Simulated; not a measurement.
# Fe4Ce2, PBE: a self-consistent calculation at fixed positions

Program: an electronic-structure code (development build), plane waves with its own PAW datasets. The cell is strained, with displaced atoms. It was generated, and needn't be a real material.

## Input

Lengths are in Å, energies in eV and positions fractional. Keys for the starting density, mixing and convergence are left out.

```yaml
crystal:
  lattice:
    - [-0.023051, 3.757686, 3.676139]
    - [3.754606, -0.051869, 3.704957]
    - [3.636108, 3.668006, 0.066629]
  atoms:
    - { symbol: Fe, position: [0.626367, 0.616563, 0.616428] }
    - { symbol: Fe, position: [0.116052, 0.636955, 0.618749] }
    - { symbol: Fe, position: [0.626043, 0.624887, 0.124709] }
    - { symbol: Fe, position: [0.617869, 0.128402, 0.62498] }
    - { symbol: Ce, position: [0.99515, 0.999426, 0.99822] }
    - { symbol: Ce, position: [0.266867, 0.252847, 0.238839] }
kpoints:
  mp_grid: { grid: [4, 4, 4], shift: [0.0, 0.5, 0.5] }
magnetization:
  spin_polarized: false
scf:
  occupations: { method: fermi_dirac }
  lower_state_search: "off"
hamiltonian:
  pseudopotentials: { kind: paw }
  xc: pbe
basis:
  ecutwfc: 420
```

## Result

- Free energy: -31072.6320 eV per cell, -5178.7720 eV per atom (its zero depends on the PAW datasets)
- Energy extrapolated to zero smearing: -31072.3866 eV per cell
- Valence electrons: 88
- k-points at the start of the run: 32
- Spin: not polarised

Electrons near each atom are the smooth valence density's integral over a sphere (radii in Å: Fe 1.40, Ce 1.40). The spheres may overlap, only waves up to 11 Å⁻¹ are summed, and the values aren't ionic charges.

| Atom | Electrons |
|---|---|
| Fe 1 | 15.71 |
| Fe 2 | 15.69 |
| Fe 3 | 15.72 |
| Fe 4 | 15.69 |
| Ce 5 | 9.54 |
| Ce 6 | 9.54 |

Long-wave Fourier components of the smooth valence density, as its integral over the cell times exp(-iG·r), in electrons:

| h k l | d, Å | Re | Im |
|---|---|---|---|
| 0 1 0 | 4.348 | -11.8 | 11.7 |
| 1 0 0 | 4.303 | -12.3 | 12.3 |
| 1 1 1 | 4.270 | -11.9 | -10.9 |
| 0 0 1 | 4.167 | -12.1 | 11.0 |
| 1 0 1 | 3.737 | -0.01 | 0.46 |
| 0 1 1 | 3.704 | 1.15 | -0.16 |
| 1 1 0 | 3.656 | 0.48 | 0.99 |
| 1 -1 0 | 2.682 | 7.33 | -3.08 |
| 1 2 1 | 2.637 | 7.07 | -2.32 |
| 2 1 1 | 2.628 | 6.92 | -1.45 |
| 0 1 -1 | 2.599 | 6.68 | -1.29 |
| 1 1 2 | 2.582 | 6.73 | -0.45 |
| 1 0 -1 | 2.569 | 6.47 | -0.80 |
| 2 0 1 | 2.272 | 14.0 | 17.7 |

This state isn't known to be the ground state.
